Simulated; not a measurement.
# Ag2Ni2Se4, PBE: a self-consistent calculation at fixed positions

Program: an electronic-structure code (development build), plane waves with its own PAW datasets. The cell is a known structure type with other elements put in, at an estimated volume. It was generated, and needn't be a real material.

## Input

Lengths are in Å, energies in eV and positions fractional. Keys for the starting density, mixing and convergence are left out.

```yaml
crystal:
  lattice:
    - [0.0, 6.35922, 0.0]
    - [3.671498, 0.0, 0.0]
    - [-1.835749, 1.059867, 6.973239]
  atoms:
    - { symbol: Ag, position: [0.4241, 0.7277, 0.4554] }
    - { symbol: Ag, position: [0.9241, 0.2277, 0.4554] }
    - { symbol: Ni, position: [0.0, 0.0, 0.0] }
    - { symbol: Ni, position: [0.5, 0.5, 0.0] }
    - { symbol: Se, position: [0.3653, 0.9041, 0.8082] }
    - { symbol: Se, position: [0.8653, 0.4041, 0.8082] }
    - { symbol: Se, position: [0.13325, 0.60025, 0.2005] }
    - { symbol: Se, position: [0.63325, 0.10025, 0.2005] }
kpoints:
  mp_grid: { grid: [3, 5, 3], shift: [0.0, 0.5, 0.0] }
magnetization:
  spin_polarized: true
  magnetic_field: 3.21
scf:
  occupations: { method: methfessel_paxton, width: 0.1345 }
hamiltonian:
  pseudopotentials: { kind: paw }
  xc: pbe
basis:
  ecutwfc: 420
```

## Result

- Free energy: -48737.6905 eV per cell, -6092.2113 eV per atom (its zero depends on the PAW datasets)
- Energy extrapolated to zero smearing: -48737.6944 eV per cell
- Valence electrons: 138
- k-points at the start of the run: 23
- Spin: collinear, with every site's spin moment under 0.01 μB

Electrons near each atom are the smooth valence density's integral over a sphere (radii in Å: Ag 1.40, Ni 1.38, Se 1.40). The spheres may overlap, only waves up to 11 Å⁻¹ are summed, and the values aren't ionic charges.

| Atom | Electrons |
|---|---|
| Ag 1 | 18.03 |
| Ag 2 | 18.03 |
| Ni 3 | 17.58 |
| Ni 4 | 17.58 |
| Se 5 | 14.99 |
| Se 6 | 14.99 |
| Se 7 | 15.00 |
| Se 8 | 15.00 |

Long-wave Fourier components of the smooth valence density, as its integral over the cell times exp(-iG·r), in electrons:

| h k l | d, Å | Re | Im |
|---|---|---|---|
| 0 0 1 | 6.973 | 19.9 | -10.1 |
| 0 0 2 | 3.487 | 15.7 | 16.8 |
| 1 1 0 | 3.143 | 37.8 | -21.2 |
| 1 -1 1 | 3.143 | 37.8 | -21.2 |
| 2 0 0 | 3.143 | 37.8 | 21.2 |
| 1 1 -1 | 3.042 | -23.8 | 23.3 |
| 1 -1 0 | 3.042 | -23.8 | 23.3 |
| 2 0 1 | 3.042 | -23.8 | -23.3 |
| 2 0 -1 | 2.717 | 43.9 | -13.3 |
| 1 1 1 | 2.717 | 43.9 | 13.3 |
| 1 -1 2 | 2.717 | 43.9 | 13.3 |
| 1 1 -2 | 2.531 | 5.50 | -22.9 |
| 1 -1 -1 | 2.531 | 5.50 | -22.9 |
| 2 0 2 | 2.531 | 5.50 | 22.9 |

This state isn't known to be the ground state.
